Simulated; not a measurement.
# Sr2B4Ir4, PBE: a self-consistent calculation at fixed positions

Program: an electronic-structure code (development build), plane waves with its own PAW datasets. The cell matches entry 7209434 of the Crystallography Open Database, at 1.047 times its volume per atom.

## Input

Lengths are in Å, energies in eV and positions fractional. Keys for the starting density, mixing and convergence are left out.

```yaml
crystal:
  lattice:
    - [0.0, 4.774796, 3.060155]
    - [0.0, -4.774796, 3.060155]
    - [5.444506, 0.0, -3.060155]
  atoms:
    - { symbol: Sr, position: [0.0, 0.0, 0.0] }
    - { symbol: Sr, position: [0.75, 0.25, 0.5] }
    - { symbol: B, position: [0.323, 0.677, 0.0] }
    - { symbol: B, position: [0.677, 0.323, 0.0] }
    - { symbol: B, position: [0.427, 0.573, 0.5] }
    - { symbol: B, position: [0.073, 0.927, 0.5] }
    - { symbol: Ir, position: [0.3698, 0.3698, 0.7396] }
    - { symbol: Ir, position: [0.6302, 0.6302, 0.2604] }
    - { symbol: Ir, position: [0.3802, 0.8802, 0.7604] }
    - { symbol: Ir, position: [0.1198, 0.6198, 0.2396] }
kpoints:
  mp_grid: { grid: [4, 4, 4], shift: [0.5, 0.5, 0.0] }
magnetization:
  spin_polarized: false
scf:
  occupations: { method: fermi_dirac }
  lower_state_search: "off"
hamiltonian:
  pseudopotentials: { kind: paw }
  xc: pbe
basis:
  ecutwfc: 420
```

## Result

- Free energy: -55459.5071 eV per cell, -5545.9507 eV per atom (its zero depends on the PAW datasets)
- Energy extrapolated to zero smearing: -55459.4707 eV per cell
- Valence electrons: 100
- k-points at the start of the run: 15
- Spin: not polarised

Electrons near each atom are the smooth valence density's integral over a sphere (radii in Å: Sr 1.40, B 1.15, Ir 1.40). The spheres may overlap, only waves up to 11 Å⁻¹ are summed, and the values aren't ionic charges.

| Atom | Electrons |
|---|---|
| Sr 1 | 8.10 |
| Sr 2 | 8.10 |
| B 3 | 3.02 |
| B 4 | 3.02 |
| B 5 | 3.02 |
| B 6 | 3.02 |
| Ir 7 | 16.27 |
| Ir 8 | 16.27 |
| Ir 9 | 16.27 |
| Ir 10 | 16.27 |

Long-wave Fourier components of the smooth valence density, as its integral over the cell times exp(-iG·r), in electrons:

| h k l | d, Å | Re | Im |
|---|---|---|---|
| 0 1 0 | 4.658 | -13.4 | 13.4 |
| 1 0 0 | 4.658 | -13.4 | -13.4 |
| 0 1 -1 | 4.658 | -13.4 | -13.4 |
| 1 0 -1 | 4.658 | -13.4 | 13.4 |
| 1 -1 1 | 3.590 | 3.77 | 0.00 |
| 1 -1 -1 | 3.590 | 3.77 | 0.00 |
| 0 1 1 | 2.967 | 18.6 | 18.6 |
| 0 1 -2 | 2.967 | 18.6 | -18.6 |
| 1 0 1 | 2.967 | 18.6 | -18.6 |
| 1 0 -2 | 2.967 | 18.6 | 18.6 |
| 1 -2 0 | 2.734 | -5.98 | 5.98 |
| 1 -2 1 | 2.734 | -5.98 | -5.98 |
| 2 -1 0 | 2.734 | -5.98 | 5.98 |
| 2 -1 -1 | 2.734 | -5.98 | -5.98 |

This state isn't known to be the ground state.
